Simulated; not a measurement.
# Tl2Au2As2Se6, r2SCAN: a self-consistent calculation at fixed positions

Program: an electronic-structure code (development build), plane waves with its own PAW datasets. The cell is a known structure type with other elements put in, then strained and with its atoms displaced. It was generated, and needn't be a real material.

## Input

Lengths are in Å, energies in eV and positions fractional. Keys for the starting density, mixing and convergence are left out.

```yaml
crystal:
  lattice:
    - [6.084035, 3.590948, 0.085077]
    - [6.116173, -3.645831, 0.014097]
    - [-1.97257, -3.680949, -7.347657]
  atoms:
    - { symbol: Tl, position: [0.073971, 0.295571, 0.770048] }
    - { symbol: Tl, position: [0.963795, 0.646219, 0.251723] }
    - { symbol: Au, position: [0.244582, 0.779585, 0.965866] }
    - { symbol: Au, position: [0.783951, 0.231983, 0.012845] }
    - { symbol: As, position: [0.35916, 0.048566, 0.336213] }
    - { symbol: As, position: [0.608311, 0.975587, 0.6608] }
    - { symbol: Se, position: [0.46118, 0.213883, 0.197699] }
    - { symbol: Se, position: [0.554238, 0.79277, 0.786066] }
    - { symbol: Se, position: [0.995418, 0.77376, 0.669038] }
    - { symbol: Se, position: [0.528816, 0.689738, 0.358739] }
    - { symbol: Se, position: [0.045035, 0.177094, 0.332717] }
    - { symbol: Se, position: [0.460509, 0.346236, 0.660448] }
kpoints:
  mp_grid: { grid: [4, 3, 3], shift: [0.5, 0.5, 0.5] }
magnetization:
  spin_polarized: false
scf:
  occupations: { method: fermi_dirac }
  lower_state_search: "off"
hamiltonian:
  pseudopotentials: { kind: paw }
  xc: r2scan
basis:
  ecutwfc: 500
```

## Result

- Free energy: -91839.7735 eV per cell, -7653.3145 eV per atom (its zero depends on the PAW datasets)
- Energy extrapolated to zero smearing: -91839.7730 eV per cell
- Valence electrons: 190
- k-points at the start of the run: 18
- Spin: not polarised

Electrons near each atom are the smooth valence density's integral over a sphere (radii in Å: Tl 1.40, Au 1.40, As 1.40, Se 1.40). The spheres may overlap, only waves up to 11 Å⁻¹ are summed, and the values aren't ionic charges.

| Atom | Electrons |
|---|---|
| Tl 1 | 11.14 |
| Tl 2 | 11.13 |
| Au 3 | 17.77 |
| Au 4 | 17.81 |
| As 5 | 15.24 |
| As 6 | 14.97 |
| Se 7 | 15.13 |
| Se 8 | 15.59 |
| Se 9 | 15.12 |
| Se 10 | 15.11 |
| Se 11 | 15.71 |
| Se 12 | 15.03 |

Long-wave Fourier components of the smooth valence density, as its integral over the cell times exp(-iG·r), in electrons:

| h k l | d, Å | Re | Im |
|---|---|---|---|
| 0 0 1 | 7.295 | -2.54 | 3.60 |
| 1 0 -1 | 5.993 | 20.5 | 4.90 |
| 0 1 0 | 5.983 | 23.2 | -1.15 |
| 1 1 0 | 5.873 | -7.74 | -5.19 |
| 0 1 1 | 5.463 | -24.2 | -6.34 |
| 1 0 0 | 5.353 | -21.6 | -7.64 |
| 1 1 -1 | 5.333 | 51.6 | -4.01 |
| 1 0 -2 | 4.139 | -8.47 | 0.42 |
| 0 1 -1 | 4.084 | 16.6 | -2.83 |
| 1 1 1 | 4.069 | 9.96 | 0.79 |
| 0 0 2 | 3.647 | -41.3 | 4.53 |
| 1 -1 -1 | 3.618 | -12.6 | 3.03 |
| 0 1 2 | 3.612 | -17.8 | 5.05 |
| 1 1 -2 | 3.560 | -13.4 | -6.21 |

This state isn't known to be the ground state.
